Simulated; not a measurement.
# H2Mg, r2SCAN: a self-consistent calculation at fixed positions

Program: an electronic-structure code (development build), plane waves with its own PAW datasets. The cell is a crystal's, with a point defect. It was generated, and needn't be a real material.

## Input

Lengths are in Å, energies in eV and positions fractional. Keys for the starting density, mixing and convergence are left out.

```yaml
crystal:
  lattice:
    - [4.399335, -0.048682, 0.058502]
    - [-0.058876, 5.087183, 0.24016]
    - [0.088141, 0.208463, 4.505646]
  atoms:
    - { symbol: H, position: [0.014016, 0.182255, 0.244477] }
    - { symbol: H, position: [0.000144, 0.814506, 0.735469] }
    - { symbol: Mg, position: [0.495351, 0.682324, 0.244216] }
kpoints:
  mp_grid: { grid: [4, 4, 4], shift: [0.5, 0.5, 0.0] }
magnetization:
  spin_polarized: false
scf:
  occupations: { method: fermi_dirac, width: 0.1061 }
  lower_state_search: "off"
hamiltonian:
  pseudopotentials: { kind: paw }
  xc: r2scan
basis:
  ecutwfc: 500
```

## Result

- Free energy: -1953.2817 eV per cell, -651.0939 eV per atom (its zero depends on the PAW datasets)
- Energy extrapolated to zero smearing: -1953.2528 eV per cell
- Valence electrons: 12
- k-points at the start of the run: 32
- Spin: not polarised

Electrons near each atom are the smooth valence density's integral over a sphere (radii in Å: H 0.66, Mg 1.40). The spheres may overlap, only waves up to 11 Å⁻¹ are summed, and the values aren't ionic charges.

| Atom | Electrons |
|---|---|
| H 1 | 0.48 |
| H 2 | 0.48 |
| Mg 3 | 8.33 |

Long-wave Fourier components of the smooth valence density, as its integral over the cell times exp(-iG·r), in electrons:

| h k l | d, Å | Re | Im |
|---|---|---|---|
| 0 1 0 | 5.069 | -2.63 | 7.42 |
| 0 0 1 | 4.489 | 0.26 | -7.88 |
| 1 0 0 | 4.396 | -5.94 | -0.33 |
| 0 1 1 | 3.529 | 5.08 | 3.20 |
| 1 -1 0 | 3.363 | 3.46 | 6.66 |
| 1 1 0 | 3.281 | 3.64 | -6.46 |
| 0 1 -1 | 3.215 | -5.29 | -2.79 |
| 1 0 1 | 3.197 | -0.60 | 7.12 |
| 1 0 -1 | 3.088 | 0.00 | -7.03 |
| 1 1 1 | 2.765 | -7.10 | -3.25 |
| 1 -1 -1 | 2.739 | -7.18 | 2.99 |
| 1 -1 1 | 2.647 | 7.26 | -2.37 |
| 1 1 -1 | 2.546 | 6.97 | 2.60 |
| 0 2 0 | 2.535 | -5.11 | -4.96 |

This state isn't known to be the ground state.
